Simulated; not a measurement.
# F6MnNaCs2, PBE: a self-consistent calculation at fixed positions

Program: an electronic-structure code (development build), plane waves with its own PAW datasets. The cell is a crystal's, with a point defect. It was generated, and needn't be a real material.

## Input

Lengths are in Å, energies in eV and positions fractional. Keys for the starting density, mixing and convergence are left out.

```yaml
crystal:
  lattice:
    - [-0.008528, 4.427054, 4.421228]
    - [4.418786, -0.008248, 4.420947]
    - [4.423, 4.430987, -0.012462]
  atoms:
    - { symbol: F, position: [0.764738, 0.228961, 0.236994] }
    - { symbol: F, position: [0.180895, 0.805384, 0.231354] }
    - { symbol: F, position: [0.221792, 0.791108, 0.78196] }
    - { symbol: F, position: [0.787362, 0.205335, 0.779197] }
    - { symbol: F, position: [0.206601, 0.226861, 0.773453] }
    - { symbol: F, position: [0.780597, 0.791075, 0.213257] }
    - { symbol: Mn, position: [0.518723, 0.496805, 0.481559] }
    - { symbol: Na, position: [0.007941, 0.989686, 0.008382] }
    - { symbol: Cs, position: [0.252443, 0.239929, 0.252016] }
    - { symbol: Cs, position: [0.750858, 0.76901, 0.742969] }
kpoints:
  mp_grid: { grid: [4, 4, 4], shift: [0.0, 0.5, 0.5] }
magnetization:
  spin_polarized: true
  magnetic_field: 203.76
scf:
  occupations: { method: cold, width: 0.1864 }
hamiltonian:
  pseudopotentials: { kind: paw }
  xc: pbe
total_charge: -1
basis:
  ecutwfc: 420
```

## Result

- Free energy: -21576.4882 eV per cell, -2157.6488 eV per atom (its zero depends on the PAW datasets)
- Energy extrapolated to zero smearing: -21576.4882 eV per cell
- Valence electrons: 85
- k-points at the start of the run: 32
- Spin: collinear
- Total spin moment of the cell: about 5.0 μB

Electrons near each atom are the smooth valence density's integral over a sphere (radii in Å: F 0.96, Mn 1.40, Na 1.40, Cs 1.40). The spheres may overlap, only waves up to 11 Å⁻¹ are summed, and the values aren't ionic charges. The spin moments are the program's own, from other spheres that don't overlap.

| Atom | Electrons | Spin moment, μB |
|---|---|---|
| F 1 | 6.68 | 0.04 |
| F 2 | 6.72 | 0.02 |
| F 3 | 6.70 | 0.02 |
| F 4 | 6.68 | 0.03 |
| F 5 | 6.69 | 0.02 |
| F 6 | 6.70 | 0.03 |
| Mn 7 | 13.48 | 4.31 |
| Na 8 | 10.33 | 0.00 |
| Cs 9 | 6.74 | 0.00 |
| Cs 10 | 6.74 | 0.00 |

Long-wave Fourier components of the smooth valence density, as its integral over the cell times exp(-iG·r), in electrons:

| h k l | d, Å | Re | Im |
|---|---|---|---|
| 0 0 1 | 5.122 | 1.28 | -1.89 |
| 1 0 0 | 5.115 | 4.38 | 1.66 |
| 0 1 0 | 5.115 | 5.58 | -0.20 |
| 1 1 1 | 5.102 | 2.63 | -0.55 |
| 1 0 1 | 4.433 | 23.5 | -0.79 |
| 1 1 0 | 4.427 | 23.2 | 0.10 |
| 0 1 1 | 4.425 | 22.6 | 2.32 |
| 0 1 -1 | 3.137 | 14.4 | 0.51 |
| 1 0 -1 | 3.134 | 13.4 | -2.21 |
| 1 -1 0 | 3.133 | 15.3 | -3.38 |
| 1 1 2 | 3.130 | 13.6 | 3.02 |
| 2 1 1 | 3.128 | 15.1 | -4.28 |
| 1 2 1 | 3.125 | 14.3 | 2.08 |
| 1 -1 1 | 2.675 | -7.74 | -1.30 |

This state isn't known to be the ground state.
